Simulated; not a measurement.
# Ho4Ba2Ag10, PBE: a self-consistent calculation at fixed positions

Program: an electronic-structure code (development build), plane waves with its own PAW datasets. The cell is a known structure type with other elements put in, then strained and with its atoms displaced. It was generated, and needn't be a real material.

## Input

Lengths are in Å, energies in eV and positions fractional. Keys for the starting density, mixing and convergence are left out.

```yaml
crystal:
  lattice:
    - [0.009314, 7.435243, -0.013694]
    - [7.450838, 0.009314, -0.001778]
    - [3.731632, 3.734264, -6.518481]
  atoms:
    - { symbol: Ho, position: [0.149249, 0.644695, 0.998345] }
    - { symbol: Ho, position: [0.656217, 0.843076, 0.007041] }
    - { symbol: Ho, position: [0.830449, 0.334257, 0.01446] }
    - { symbol: Ho, position: [0.342271, 0.144517, 0.001916] }
    - { symbol: Ba, position: [0.238387, 0.25606, 0.496493] }
    - { symbol: Ba, position: [0.750947, 0.75498, 0.504465] }
    - { symbol: Ag, position: [0.790375, 0.293001, 0.719461] }
    - { symbol: Ag, position: [0.277874, 0.48207, 0.731081] }
    - { symbol: Ag, position: [0.485414, 0.998827, 0.72344] }
    - { symbol: Ag, position: [0.999223, 0.786782, 0.727573] }
    - { symbol: Ag, position: [0.725086, 0.509028, 0.276551] }
    - { symbol: Ag, position: [0.208378, 0.715468, 0.271683] }
    - { symbol: Ag, position: [0.016838, 0.21671, 0.271768] }
    - { symbol: Ag, position: [0.50917, 0.017871, 0.275571] }
    - { symbol: Ag, position: [0.991293, 0.005744, 0.00325] }
    - { symbol: Ag, position: [0.496833, 0.501004, 0.000515] }
kpoints:
  mp_grid: { grid: [3, 3, 3], shift: [0.5, 0.5, 0.5] }
magnetization:
  spin_polarized: false
scf:
  occupations: { method: fermi_dirac }
  lower_state_search: "off"
hamiltonian:
  pseudopotentials: { kind: paw }
  xc: pbe
basis:
  ecutwfc: 420
```

## Result

- Free energy: -133070.0074 eV per cell, -8316.8755 eV per atom (its zero depends on the PAW datasets)
- Energy extrapolated to zero smearing: -133068.6024 eV per cell
- Valence electrons: 294
- k-points at the start of the run: 14
- Spin: not polarised

Electrons near each atom are the smooth valence density's integral over a sphere (radii in Å: Ho 1.40, Ba 1.40, Ag 1.40). The spheres may overlap, only waves up to 11 Å⁻¹ are summed, and the values aren't ionic charges.

| Atom | Electrons |
|---|---|
| Ho 1 | 19.20 |
| Ho 2 | 19.15 |
| Ho 3 | 19.22 |
| Ho 4 | 19.19 |
| Ba 5 | 7.46 |
| Ba 6 | 7.45 |
| Ag 7 | 18.14 |
| Ag 8 | 18.14 |
| Ag 9 | 18.12 |
| Ag 10 | 18.15 |
| Ag 11 | 18.15 |
| Ag 12 | 18.16 |
| Ag 13 | 18.18 |
| Ag 14 | 18.18 |
| Ag 15 | 18.23 |
| Ag 16 | 18.22 |

Long-wave Fourier components of the smooth valence density, as its integral over the cell times exp(-iG·r), in electrons:

| h k l | d, Å | Re | Im |
|---|---|---|---|
| 0 0 1 | 6.511 | 73.2 | -2.98 |
| 0 1 1 | 6.468 | -0.39 | -0.38 |
| 1 0 1 | 6.467 | 2.25 | -0.49 |
| 0 1 0 | 6.466 | 0.07 | -3.68 |
| 1 0 0 | 6.447 | 3.17 | -0.43 |
| 1 1 1 | 5.270 | -21.9 | 2.51 |
| 1 -1 0 | 5.256 | -25.3 | -1.46 |
| 1 1 2 | 4.102 | 3.75 | -1.41 |
| 1 -1 1 | 4.094 | 6.60 | 2.78 |
| 1 1 0 | 4.090 | 3.81 | 0.95 |
| 1 -1 -1 | 4.085 | 5.98 | 1.25 |
| 1 0 2 | 3.755 | 1.78 | 2.75 |
| 0 1 2 | 3.751 | -1.17 | -0.37 |
| 0 1 -1 | 3.750 | 1.18 | 0.62 |

This state isn't known to be the ground state.
